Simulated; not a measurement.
# CoCeGe3, PBE +U: a self-consistent calculation at fixed positions

Program: an electronic-structure code (development build), plane waves with its own PAW datasets. The cell matches entry 1527922 of the Crystallography Open Database, at 0.981 times its volume per atom.

## Input

Lengths are in Å, energies in eV and positions fractional. Keys for the starting density, mixing and convergence are left out.

```yaml
crystal:
  lattice:
    - [-2.14598565, 2.14598565, 4.88391594]
    - [2.14598565, -2.14598565, 4.88391594]
    - [2.14598565, 2.14598565, -4.88391594]
  atoms:
    - { symbol: Co, position: [0.0, 0.0, 0.0] }
    - { symbol: Ce, position: [0.3344, 0.3344, 0.0] }
    - { symbol: Ge, position: [0.7707, 0.7707, 0.0] }
    - { symbol: Ge, position: [0.5985, 0.0985, 0.5] }
    - { symbol: Ge, position: [0.0985, 0.5985, 0.5] }
  symmetry: { detect: false, time_reversal: true }
kpoints:
  mp_grid: { grid: [5, 5, 6], shift: [0.0, 0.0, 0.0] }
magnetization:
  spin_polarized: true
scf:
  occupations: { method: fermi_dirac }
  lower_state_search: "off"
hamiltonian:
  pseudopotentials: { kind: paw }
  xc: pbe
  hubbard:
    projectors: all-electron-ortho-atomic
    sites: [{ species: Ce, l: f, u_eff: 6.94 }]
basis:
  ecutwfc: 420
```

## Result

- Free energy: -24588.6771 eV per cell, -4917.7354 eV per atom (its zero depends on the PAW datasets)
- Energy extrapolated to zero smearing: -24588.6498 eV per cell
- Valence electrons: 71
- k-points at the start of the run: 76
- Spin: collinear
- Total spin moment of the cell: about 1.0 μB

Electrons near each atom are the smooth valence density's integral over a sphere (radii in Å: Co 1.39, Ce 1.40, Ge 1.40). The spheres may overlap, only waves up to 11 Å⁻¹ are summed, and the values aren't ionic charges. The spin moments are the program's own, from other spheres that don't overlap.

| Atom | Electrons | Spin moment, μB |
|---|---|---|
| Co 1 | 17.10 | -0.03 |
| Ce 2 | 9.35 | 0.99 |
| Ge 3 | 13.18 | 0.00 |
| Ge 4 | 13.10 | 0.00 |
| Ge 5 | 13.10 | 0.00 |

Eigenvalues of the Hubbard occupation matrices (spin up; spin down):

- Ce 2 4f: 0.00 0.00 0.01 0.01 0.01 0.01 0.99; 0.00 0.00 0.01 0.01 0.01 0.01 0.01

Long-wave Fourier components of the smooth valence density, as its integral over the cell times exp(-iG·r), in electrons:

| h k l | d, Å | Re | Im |
|---|---|---|---|
| 1 1 -1 | 4.884 | 7.40 | -12.4 |
| 0 1 0 | 3.929 | 12.3 | 5.25 |
| 0 1 -1 | 3.929 | 12.3 | 5.25 |
| 1 0 0 | 3.929 | 12.3 | 5.25 |
| 1 0 -1 | 3.929 | 12.3 | 5.25 |
| 0 0 1 | 3.035 | 7.62 | 0.00 |
| 1 -1 0 | 3.035 | 7.62 | 0.00 |
| 1 2 -2 | 2.594 | 11.7 | -8.25 |
| 1 2 -1 | 2.594 | 11.7 | -8.25 |
| 2 1 -2 | 2.594 | 11.7 | -8.25 |
| 2 1 -1 | 2.594 | 11.7 | -8.25 |
| 0 2 -1 | 2.578 | -4.33 | 21.8 |
| 1 1 0 | 2.578 | -4.34 | 21.8 |
| 1 1 -2 | 2.578 | -4.34 | 21.8 |

This state isn't known to be the ground state. An open f shell has many self-consistent states, and a run often ends in a higher one.
